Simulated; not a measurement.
# NaScTe2, a composed functional: a self-consistent calculation at fixed positions

Program: an electronic-structure code (development build), plane waves with its own PAW datasets. The cell is strained, with displaced atoms. It was generated, and needn't be a real material.

## Input

Lengths are in Å, energies in eV and positions fractional. Keys for the starting density, mixing and convergence are left out.

```yaml
crystal:
  lattice:
    - [4.1324, 0.009381, -0.001203]
    - [-2.058076, 3.566047, 0.008893]
    - [-2.065633, 1.202589, 7.435805]
  atoms:
    - { symbol: Na, position: [0.049274, 0.885868, 0.973731] }
    - { symbol: Sc, position: [0.540501, 0.551637, 0.476586] }
    - { symbol: Te, position: [0.260141, 0.68513, 0.728362] }
    - { symbol: Te, position: [0.699335, 0.275128, 0.284974] }
kpoints:
  mp_grid: { grid: [5, 5, 3], shift: [0.5, 0.5, 0.5] }
magnetization:
  spin_polarized: false
scf:
  occupations: { method: fermi_dirac, width: 0.0408 }
  lower_state_search: "off"
hamiltonian:
  pseudopotentials: { kind: paw }
  xc:
    exchange: { pbe: { weight: 1.0, kappa: 0.725, mu: 0.2079 } }
    correlation: lyp
basis:
  ecutwfc: 420
```

## Result

- Free energy: -17549.6523 eV per cell, -4387.4131 eV per atom (its zero depends on the PAW datasets)
- Energy extrapolated to zero smearing: -17549.6523 eV per cell
- Valence electrons: 52
- k-points at the start of the run: 38
- Spin: not polarised

Electrons near each atom are the smooth valence density's integral over a sphere (radii in Å: Na 1.40, Sc 1.40, Te 1.40). The spheres may overlap, only waves up to 11 Å⁻¹ are summed, and the values aren't ionic charges.

| Atom | Electrons |
|---|---|
| Na 1 | 8.33 |
| Sc 2 | 9.65 |
| Te 3 | 14.28 |
| Te 4 | 14.39 |

Long-wave Fourier components of the smooth valence density, as its integral over the cell times exp(-iG·r), in electrons:

| h k l | d, Å | Re | Im |
|---|---|---|---|
| 0 0 1 | 7.432 | -6.55 | 0.22 |
| 0 0 2 | 3.716 | -7.05 | 6.22 |
| 1 0 0 | 3.539 | -4.28 | -0.85 |
| 1 -1 -1 | 3.526 | 8.56 | -5.42 |
| 0 1 0 | 3.523 | -7.42 | 6.16 |
| 1 0 -1 | 3.410 | -6.70 | -9.26 |
| 0 1 1 | 3.405 | -7.46 | 2.61 |
| 1 -1 0 | 3.397 | -8.14 | -5.55 |
| 1 0 1 | 3.017 | 31.9 | -0.02 |
| 1 -1 -2 | 3.010 | 20.2 | -6.78 |
| 0 1 -1 | 3.000 | 29.8 | 3.73 |
| 0 1 2 | 2.794 | 7.82 | 6.24 |
| 1 0 -2 | 2.791 | 9.10 | 1.19 |
| 1 -1 1 | 2.783 | -6.73 | -5.95 |

This state isn't known to be the ground state.
